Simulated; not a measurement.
# Li3SmBi2, r2SCAN: a self-consistent calculation at fixed positions

Program: an electronic-structure code (development build), plane waves with its own PAW datasets. The cell matches entry 2020124 of the Crystallography Open Database, at 1.004 times its volume per atom.

## Input

Lengths are in Å, energies in eV and positions fractional. Keys for the starting density, mixing and convergence are left out.

```yaml
crystal:
  lattice:
    - [2.323168, 4.023841, 0.0]
    - [-2.323168, 4.023841, 0.0]
    - [0.0, 0.0, 7.372772]
  atoms:
    - { symbol: Li, position: [0.3333, 0.3334, 0.648] }
    - { symbol: Li, position: [0.6667, 0.6666, 0.352] }
    - { symbol: Li, position: [0.0, 0.0, 0.5] }
    - { symbol: Sm, position: [0.0, 0.0, 0.0] }
    - { symbol: Bi, position: [0.3333, 0.3334, 0.24792] }
    - { symbol: Bi, position: [0.6667, 0.6666, 0.75208] }
kpoints:
  mp_grid: { grid: [5, 5, 3], shift: [0.0, 0.0, 0.0] }
magnetization:
  spin_polarized: false
scf:
  occupations: { method: fermi_dirac, width: 0.0587 }
  lower_state_search: standard
hamiltonian:
  pseudopotentials: { kind: paw }
  xc: r2scan
basis:
  ecutwfc: 500
```

## Result

- Free energy: -33695.4618 eV per cell, -5615.9103 eV per atom (its zero depends on the PAW datasets)
- Energy extrapolated to zero smearing: -33695.4249 eV per cell
- Valence electrons: 55
- k-points at the start of the run: 24
- Spin: not polarised

Electrons near each atom are the smooth valence density's integral over a sphere (radii in Å: Li 1.40, Sm 1.40, Bi 1.40). The spheres may overlap, only waves up to 11 Å⁻¹ are summed, and the values aren't ionic charges.

| Atom | Electrons |
|---|---|
| Li 1 | 2.74 |
| Li 2 | 2.74 |
| Li 3 | 2.48 |
| Sm 4 | 13.65 |
| Bi 5 | 13.06 |
| Bi 6 | 13.06 |

Long-wave Fourier components of the smooth valence density, as its integral over the cell times exp(-iG·r), in electrons:

| h k l | d, Å | Re | Im |
|---|---|---|---|
| 0 0 1 | 7.373 | 8.58 | 0.00 |
| 0 1 0 | 4.024 | 0.50 | 0.00 |
| 1 0 0 | 4.024 | 0.51 | 0.00 |
| 1 1 0 | 4.024 | 0.51 | 0.00 |
| 0 0 2 | 3.686 | -8.27 | 0.00 |
| 0 1 1 | 3.532 | -4.30 | 0.00 |
| 0 1 -1 | 3.532 | 22.4 | 0.00 |
| 1 1 1 | 3.532 | 22.4 | 0.00 |
| 1 1 -1 | 3.532 | -4.33 | 0.00 |
| 1 0 1 | 3.532 | -4.33 | 0.00 |
| 1 0 -1 | 3.532 | 22.4 | 0.00 |
| 0 1 2 | 2.718 | 13.8 | 0.00 |
| 0 1 -2 | 2.718 | 20.3 | 0.00 |
| 1 1 2 | 2.718 | 20.3 | 0.00 |

This state isn't known to be the ground state.
